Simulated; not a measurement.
# MnCl2, a composed functional: a self-consistent calculation at fixed positions

Program: an electronic-structure code (development build), plane waves with its own PAW datasets. The cell is a known structure type with other elements put in, at an estimated volume. It was generated, and needn't be a real material.

## Input

Lengths are in Å, energies in eV and positions fractional. Keys for the starting density, mixing and convergence are left out.

```yaml
crystal:
  lattice:
    - [3.710683, 0.0, 0.0]
    - [-1.855342, 3.213549, 0.0]
    - [0.0, 0.0, 6.012861]
  atoms:
    - { symbol: Mn, position: [0.0, 0.0, 0.0] }
    - { symbol: Cl, position: [0.33333, 0.66667, 0.25] }
    - { symbol: Cl, position: [0.66667, 0.33333, 0.75] }
kpoints:
  mp_grid: { grid: [4, 4, 2], shift: [0, 0, 0] }
magnetization:
  spin_polarized: false
scf:
  occupations: { method: fermi_dirac }
hamiltonian:
  pseudopotentials: { kind: paw }
  xc: { preset: r2scan0, exx: 0.353 }
basis:
  ecutwfc: 500
```

## Result

The hybrid ran on the mesh above. Its free energy and density were then corrected to a 6×6×3 mesh, by adding the change that an r2SCAN run showed between the two meshes.

- Free energy: -6068.0513 eV per cell, -2022.6838 eV per atom (its zero depends on the PAW datasets)
- Valence electrons: 29
- k-points at the start of the run: 8
- Spin: not polarised

Electrons near each atom are the smooth valence density's integral over a sphere (radii in Å: Mn 1.40, Cl 1.28). The spheres may overlap, only waves up to 11 Å⁻¹ are summed, and the values aren't ionic charges.

| Atom | Electrons |
|---|---|
| Mn 1 | 13.76 |
| Cl 2 | 6.20 |
| Cl 3 | 6.20 |

Long-wave Fourier components of the smooth valence density, as the integral over the cell of the density times exp(-iG·r), in electrons:

| h k l | d, Å | Re | Im |
|---|---|---|---|
| 0 0 1 | 6.013 | 13.3 | 0.00 |
| 1 0 0 | 3.213 | 6.83 | 0.00 |
| 0 1 0 | 3.213 | 6.83 | 0.00 |
| 1 -1 0 | 3.213 | 6.83 | 0.00 |
| 0 0 2 | 3.006 | 3.33 | 0.00 |
| 0 1 1 | 2.834 | 15.4 | 0.00 |
| 0 1 -1 | 2.834 | 4.37 | 0.00 |
| 1 0 1 | 2.834 | 4.37 | 0.00 |
| 1 0 -1 | 2.834 | 15.4 | 0.00 |
| 1 -1 1 | 2.834 | 15.4 | 0.00 |
| 1 -1 -1 | 2.834 | 4.37 | 0.00 |
| 1 0 2 | 2.195 | 10.1 | 0.00 |
| 1 0 -2 | 2.195 | 10.2 | 0.00 |
| 0 1 2 | 2.195 | 10.2 | 0.00 |

A later search on this cell and these settings reached a state 38 meV per atom lower, so the state above isn't the ground state. Spin polarisation was switched off, and a magnetic state may lie much lower.
